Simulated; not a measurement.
# Pb2Bi2Br2O4, PBE: a self-consistent calculation at fixed positions

Program: an electronic-structure code (development build), plane waves with its own PAW datasets. The cell is a known structure type with other elements put in, at an estimated volume. It was generated, and needn't be a real material.

## Input

Lengths are in Å, energies in eV and positions fractional. Keys for the starting density, mixing and convergence are left out.

```yaml
crystal:
  lattice:
    - [-5.667302, 0.0, 0.0]
    - [0.0, -5.614929, 0.0]
    - [2.833651, 0.0, 6.256995]
  atoms:
    - { symbol: Pb, position: [0.385, 0.75, 0.77] }
    - { symbol: Pb, position: [0.615, 0.25, 0.23] }
    - { symbol: Bi, position: [0.09, 0.75, 0.18] }
    - { symbol: Bi, position: [0.91, 0.25, 0.82] }
    - { symbol: Br, position: [0.75, 0.75, 0.5] }
    - { symbol: Br, position: [0.25, 0.25, 0.5] }
    - { symbol: O, position: [0.75, 0.0, 0.0] }
    - { symbol: O, position: [0.25, 0.5, 0.0] }
    - { symbol: O, position: [0.25, 0.0, 0.0] }
    - { symbol: O, position: [0.75, 0.5, 0.0] }
kpoints:
  mp_grid: { grid: [4, 3, 3], shift: [0.0, 0.5, 0.0] }
magnetization:
  spin_polarized: false
scf:
  occupations: { method: fermi_dirac, width: 0.0119 }
  lower_state_search: "off"
hamiltonian:
  pseudopotentials: { kind: paw }
  xc: pbe
basis:
  ecutwfc: 420
```

## Result

- Free energy: -56443.7028 eV per cell, -5644.3703 eV per atom (its zero depends on the PAW datasets)
- Energy extrapolated to zero smearing: -56443.7028 eV per cell
- Valence electrons: 96
- k-points at the start of the run: 14
- Spin: not polarised

Electrons near each atom are the smooth valence density's integral over a sphere (radii in Å: Pb 1.40, Bi 1.40, Br 1.40, O 0.95). The spheres may overlap, only waves up to 11 Å⁻¹ are summed, and the values aren't ionic charges.

| Atom | Electrons |
|---|---|
| Pb 1 | 11.86 |
| Pb 2 | 11.86 |
| Bi 3 | 12.67 |
| Bi 4 | 12.67 |
| Br 5 | 6.09 |
| Br 6 | 6.09 |
| O 7 | 5.61 |
| O 8 | 5.61 |
| O 9 | 5.61 |
| O 10 | 5.61 |

Long-wave Fourier components of the smooth valence density, as the integral over the cell of the density times exp(-iG·r), in electrons:

| h k l | d, Å | Re | Im |
|---|---|---|---|
| 0 0 1 | 6.257 | 24.7 | 0.00 |
| 1 0 0 | 5.163 | 3.15 | 0.00 |
| 1 0 -1 | 5.163 | 3.15 | 0.00 |
| 0 1 1 | 4.179 | -0.71 | 0.00 |
| 0 1 -1 | 4.179 | 0.71 | 0.00 |
| 1 1 0 | 3.800 | 14.3 | 0.00 |
| 1 1 -1 | 3.800 | -14.3 | 0.00 |
| 1 -1 0 | 3.800 | -14.3 | 0.00 |
| 1 -1 -1 | 3.800 | 14.3 | 0.00 |
| 1 0 1 | 3.359 | 7.12 | 0.00 |
| 1 0 -2 | 3.359 | 7.12 | 0.00 |
| 0 0 2 | 3.128 | -0.85 | 0.00 |
| 1 1 1 | 2.883 | 32.0 | 0.00 |
| 1 1 -2 | 2.883 | -32.0 | 0.00 |

This state isn't known to be the ground state.
